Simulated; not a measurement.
# Yb2Cu2Si2, r2SCAN: a self-consistent calculation at fixed positions

Program: an electronic-structure code (development build), plane waves with its own PAW datasets. The cell matches entry 1542221 of the Crystallography Open Database, at 0.970 times its volume per atom.

## Input

Lengths are in Å, energies in eV and positions fractional. Keys for the starting density, mixing and convergence are left out.

```yaml
crystal:
  lattice:
    - [4.08832978, 0.0, 0.0]
    - [-2.04416489, 3.54059258, 0.0]
    - [0.0, 0.0, 7.07785906]
  atoms:
    - { symbol: Yb, position: [0.0, 0.0, 0.0] }
    - { symbol: Yb, position: [0.0, 0.0, 0.5] }
    - { symbol: Cu, position: [0.3333, 0.6667, 0.25] }
    - { symbol: Cu, position: [0.6666, 0.3333, 0.75] }
    - { symbol: Si, position: [0.3333, 0.6667, 0.75] }
    - { symbol: Si, position: [0.6666, 0.3333, 0.25] }
kpoints:
  mp_grid: { grid: [5, 5, 3], shift: [0.0, 0.0, 0.5] }
magnetization:
  spin_polarized: false
scf:
  occupations: { method: cold, width: 0.1559 }
  lower_state_search: standard
hamiltonian:
  pseudopotentials: { kind: paw }
  xc: r2scan
basis:
  ecutwfc: 500
```

## Result

- Free energy: -42155.3840 eV per cell, -7025.8973 eV per atom (its zero depends on the PAW datasets)
- Energy extrapolated to zero smearing: -42155.4876 eV per cell
- Valence electrons: 94
- k-points at the start of the run: 18
- Spin: not polarised

Electrons near each atom are the smooth valence density's integral over a sphere (radii in Å: Yb 1.40, Cu 1.40, Si 1.40). The spheres may overlap, only waves up to 11 Å⁻¹ are summed, and the values aren't ionic charges.

| Atom | Electrons |
|---|---|
| Yb 1 | 22.12 |
| Yb 2 | 22.12 |
| Cu 3 | 18.92 |
| Cu 4 | 18.92 |
| Si 5 | 3.56 |
| Si 6 | 3.56 |

Long-wave Fourier components of the smooth valence density, as its integral over the cell times exp(-iG·r), in electrons:

| h k l | d, Å | Re | Im |
|---|---|---|---|
| 1 0 0 | 3.541 | 18.6 | -0.01 |
| 1 -1 0 | 3.541 | 18.6 | -0.01 |
| 0 1 0 | 3.541 | 18.7 | 0.00 |
| 0 0 2 | 3.539 | 1.45 | 0.00 |
| 1 0 1 | 3.167 | -23.6 | -0.01 |
| 1 0 -1 | 3.167 | 23.6 | 0.01 |
| 1 -1 1 | 3.167 | 23.6 | 0.01 |
| 1 -1 -1 | 3.167 | -23.6 | -0.01 |
| 0 1 1 | 3.167 | 23.6 | 0.00 |
| 0 1 -1 | 3.167 | -23.6 | 0.00 |
| 1 0 2 | 2.503 | 42.9 | 0.00 |
| 1 0 -2 | 2.503 | 42.9 | 0.00 |
| 1 -1 2 | 2.503 | 42.9 | 0.00 |
| 1 -1 -2 | 2.503 | 42.9 | 0.00 |

This state isn't known to be the ground state.
